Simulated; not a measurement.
# Sc2Au2P2Se6, r2SCAN: a self-consistent calculation at fixed positions

Program: an electronic-structure code (development build), plane waves with its own PAW datasets. The cell is disordered. It was generated, and needn't be a real material.

## Input

Lengths are in Å, energies in eV and positions fractional. Keys for the starting density, mixing and convergence are left out.

```yaml
crystal:
  lattice:
    - [5.263472, 0.076675, -1.225947]
    - [-0.295372, 7.809538, -0.793708]
    - [0.914455, -1.289544, 7.936755]
  atoms:
    - { symbol: Sc, position: [0.864967, 0.41462, 0.578741] }
    - { symbol: Sc, position: [0.769227, 0.850973, 0.580301] }
    - { symbol: Au, position: [0.948687, 0.005916, 0.279189] }
    - { symbol: Au, position: [0.751573, 0.331287, 0.166228] }
    - { symbol: P, position: [0.185943, 0.118879, 0.657319] }
    - { symbol: P, position: [0.084999, 0.636581, 0.278621] }
    - { symbol: Se, position: [0.636852, 0.220619, 0.809797] }
    - { symbol: Se, position: [0.471469, 0.804485, 0.177194] }
    - { symbol: Se, position: [0.429489, 0.171893, 0.361546] }
    - { symbol: Se, position: [0.129397, 0.409739, 0.951333] }
    - { symbol: Se, position: [0.345061, 0.606433, 0.590798] }
    - { symbol: Se, position: [0.023459, 0.769862, 0.936076] }
kpoints:
  mp_grid: { grid: [4, 3, 3], shift: [0.0, 0.0, 0.0] }
magnetization:
  spin_polarized: false
scf:
  occupations: { method: fermi_dirac }
  lower_state_search: "off"
hamiltonian:
  pseudopotentials: { kind: paw }
  xc: r2scan
basis:
  ecutwfc: 500
```

## Result

- Free energy: -64993.6831 eV per cell, -5416.1403 eV per atom (its zero depends on the PAW datasets)
- Energy extrapolated to zero smearing: -64993.5350 eV per cell
- Valence electrons: 166
- k-points at the start of the run: 19
- Spin: not polarised

Electrons near each atom are the smooth valence density's integral over a sphere (radii in Å: Sc 1.40, Au 1.40, P 1.39, Se 1.40). The spheres may overlap, only waves up to 11 Å⁻¹ are summed, and the values aren't ionic charges.

| Atom | Electrons |
|---|---|
| Sc 1 | 9.14 |
| Sc 2 | 9.10 |
| Au 3 | 17.63 |
| Au 4 | 17.63 |
| P 5 | 4.05 |
| P 6 | 3.93 |
| Se 7 | 14.83 |
| Se 8 | 14.68 |
| Se 9 | 14.70 |
| Se 10 | 14.70 |
| Se 11 | 14.82 |
| Se 12 | 14.71 |

Long-wave Fourier components of the smooth valence density, as its integral over the cell times exp(-iG·r), in electrons:

| h k l | d, Å | Re | Im |
|---|---|---|---|
| 0 0 1 | 7.755 | 3.34 | -16.2 |
| 0 1 0 | 7.578 | -0.95 | -10.5 |
| 0 1 -1 | 6.315 | -5.77 | 20.4 |
| 1 0 0 | 5.367 | 6.85 | 9.76 |
| 0 1 1 | 4.822 | -9.29 | -21.9 |
| 1 0 -1 | 4.681 | 10.7 | -2.90 |
| 1 -1 0 | 4.445 | -22.0 | 1.87 |
| 1 1 0 | 4.317 | 17.5 | 19.2 |
| 1 1 -1 | 4.240 | 19.2 | 9.91 |
| 1 0 1 | 4.187 | 21.7 | 4.71 |
| 1 -1 1 | 3.953 | -18.2 | -8.04 |
| 0 1 -2 | 3.893 | -46.1 | -1.71 |
| 0 0 2 | 3.878 | -10.4 | -5.33 |
| 0 2 -1 | 3.825 | -27.7 | 33.0 |

This state isn't known to be the ground state.
